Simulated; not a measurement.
# W2Se4, B3LYP: a self-consistent calculation at fixed positions

Program: an electronic-structure code (development build), plane waves with its own PAW datasets. The cell is a known structure type with other elements put in, then strained and with its atoms displaced. It was generated, and needn't be a real material.

## Input

Lengths are in Å, energies in eV and positions fractional. Keys for the starting density, mixing and convergence are left out.

```yaml
crystal:
  lattice:
    - [3.342592, -0.014379, -0.034246]
    - [-1.683749, 2.952874, 0.013622]
    - [-0.135232, -0.015965, 12.834608]
  atoms:
    - { symbol: W, position: [0.358883, 0.579902, 0.224047], spin: 1.0 }
    - { symbol: W, position: [0.738132, 0.341459, 0.75865], spin: 1.0 }
    - { symbol: Se, position: [0.413905, 0.643866, 0.636968] }
    - { symbol: Se, position: [0.673185, 0.226647, 0.14026] }
    - { symbol: Se, position: [0.359943, 0.625697, 0.863513] }
    - { symbol: Se, position: [0.672047, 0.398042, 0.371827] }
kpoints:
  mp_grid: { grid: [4, 4, 1], shift: [0, 0, 0] }
magnetization:
  spin_polarized: true
scf:
  occupations: { method: gaussian, width: 0.0109 }
hamiltonian:
  pseudopotentials: { kind: paw }
  xc: b3lyp
basis:
  ecutwfc: 420
```

## Result

The hybrid ran on the mesh above. Its free energy and density were then corrected to a 6×6×2 mesh, by adding the change that a BLYP run showed between the two meshes.

- Free energy: -42709.0761 eV per cell, -7118.1794 eV per atom (its zero depends on the PAW datasets)
- Valence electrons: 92
- k-points at the start of the run: 10
- Spin: collinear
- Total spin moment of the cell: about 0.1 μB

Electrons near each atom are the smooth valence density's integral over a sphere (radii in Å: W 1.40, Se 1.40). The spheres may overlap, only waves up to 11 Å⁻¹ are summed, and the values aren't ionic charges. The spin moments are the program's own, from other spheres that don't overlap.

| Atom | Electrons | Spin moment, μB |
|---|---|---|
| W 1 | 13.13 | 0.05 |
| W 2 | 12.95 | 0.00 |
| Se 3 | 15.33 | 0.00 |
| Se 4 | 16.10 | 0.00 |
| Se 5 | 15.67 | 0.00 |
| Se 6 | 15.09 | 0.02 |

Long-wave Fourier components of the smooth valence density, as its integral over the cell times exp(-iG·r), in electrons:

| h k l | d, Å | Re | Im |
|---|---|---|---|
| 0 0 1 | 12.832 | 2.05 | 0.49 |
| 0 0 2 | 6.416 | -30.7 | -2.23 |
| 0 0 3 | 4.277 | -7.90 | -1.94 |
| 0 0 4 | 3.208 | -29.5 | 6.62 |
| 0 1 0 | 2.946 | -31.6 | -3.56 |
| 1 -1 0 | 2.918 | -15.9 | 9.95 |
| 1 0 0 | 2.896 | -31.0 | 6.73 |
| 0 1 -1 | 2.873 | 20.5 | 0.90 |
| 0 1 1 | 2.869 | -10.5 | -6.05 |
| 1 -1 -1 | 2.855 | 8.29 | 3.70 |
| 1 0 -1 | 2.837 | -11.0 | -2.01 |
| 1 -1 1 | 2.835 | -22.0 | 8.23 |
| 1 0 1 | 2.813 | 13.0 | -3.55 |
| 0 1 -2 | 2.680 | 12.3 | 11.3 |

This state isn't known to be the ground state.
